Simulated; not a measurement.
# Bi2Cl8Cs2, a composed functional: a self-consistent calculation at fixed positions

Program: an electronic-structure code (development build), plane waves with its own PAW datasets. The cell is a known structure type with other elements put in, at an estimated volume. It was generated, and needn't be a real material.

## Input

Lengths are in Å, energies in eV and positions fractional. Keys for the starting density, mixing and convergence are left out.

```yaml
crystal:
  lattice:
    - [0.0, 7.079741, 0.0]
    - [7.079741, 0.0, 0.0]
    - [3.539871, 3.539871, -7.872257]
  atoms:
    - { symbol: Bi, position: [0.375, 0.125, 0.75] }
    - { symbol: Bi, position: [0.625, 0.875, 0.25] }
    - { symbol: Cl, position: [0.7084, 0.3717, 0.5796] }
    - { symbol: Cl, position: [0.8717, 0.712, 0.0796] }
    - { symbol: Cl, position: [0.212, 0.0487, 0.5796] }
    - { symbol: Cl, position: [0.5487, 0.2084, 0.0796] }
    - { symbol: Cl, position: [0.2916, 0.6283, 0.4204] }
    - { symbol: Cl, position: [0.1283, 0.288, 0.9204] }
    - { symbol: Cl, position: [0.788, 0.9513, 0.4204] }
    - { symbol: Cl, position: [0.4513, 0.7916, 0.9204] }
    - { symbol: Cs, position: [0.875, 0.625, 0.75] }
    - { symbol: Cs, position: [0.125, 0.375, 0.25] }
kpoints:
  mp_grid: { grid: [3, 3, 3], shift: [0.0, 0.0, 0.0] }
magnetization:
  spin_polarized: false
scf:
  occupations: { method: fermi_dirac, width: 0.0118 }
  lower_state_search: "off"
hamiltonian:
  pseudopotentials: { kind: paw }
  xc: { exchange: { slater: 0.5, rpbe: 0.5 }, correlation: pbe }
basis:
  ecutwfc: 420
```

## Result

- Free energy: -43972.2586 eV per cell, -3664.3549 eV per atom (its zero depends on the PAW datasets)
- Energy extrapolated to zero smearing: -43972.2586 eV per cell
- Valence electrons: 104
- k-points at the start of the run: 6
- Spin: not polarised

Electrons near each atom are the smooth valence density's integral over a sphere (radii in Å: Bi 1.40, Cl 1.28, Cs 1.40). The spheres may overlap, only waves up to 11 Å⁻¹ are summed, and the values aren't ionic charges.

| Atom | Electrons |
|---|---|
| Bi 1 | 12.77 |
| Bi 2 | 12.77 |
| Cl 3 | 6.22 |
| Cl 4 | 6.22 |
| Cl 5 | 6.22 |
| Cl 6 | 6.22 |
| Cl 7 | 6.22 |
| Cl 8 | 6.22 |
| Cl 9 | 6.22 |
| Cl 10 | 6.22 |
| Cs 11 | 6.71 |
| Cs 12 | 6.71 |

Long-wave Fourier components of the smooth valence density, as its integral over the cell times exp(-iG·r), in electrons:

| h k l | d, Å | Re | Im |
|---|---|---|---|
| 0 1 0 | 6.457 | 11.5 | 0.00 |
| 0 1 1 | 6.457 | 11.5 | 0.00 |
| 1 0 0 | 6.457 | -11.5 | 0.00 |
| 1 0 1 | 6.457 | 11.5 | 0.00 |
| 1 1 0 | 4.224 | -30.6 | 0.00 |
| 1 1 2 | 4.224 | 30.6 | 0.00 |
| 1 -1 1 | 4.224 | 30.6 | 0.00 |
| 1 -1 -1 | 4.224 | -30.6 | 0.00 |
| 0 1 2 | 4.216 | -14.5 | 0.00 |
| 0 1 -1 | 4.216 | -14.5 | 0.00 |
| 1 0 2 | 4.216 | 14.5 | 0.00 |
| 1 0 -1 | 4.216 | -14.5 | 0.00 |
| 0 0 2 | 3.936 | -8.57 | 0.00 |
| 0 2 1 | 3.540 | 1.48 | 0.00 |

This state isn't known to be the ground state.
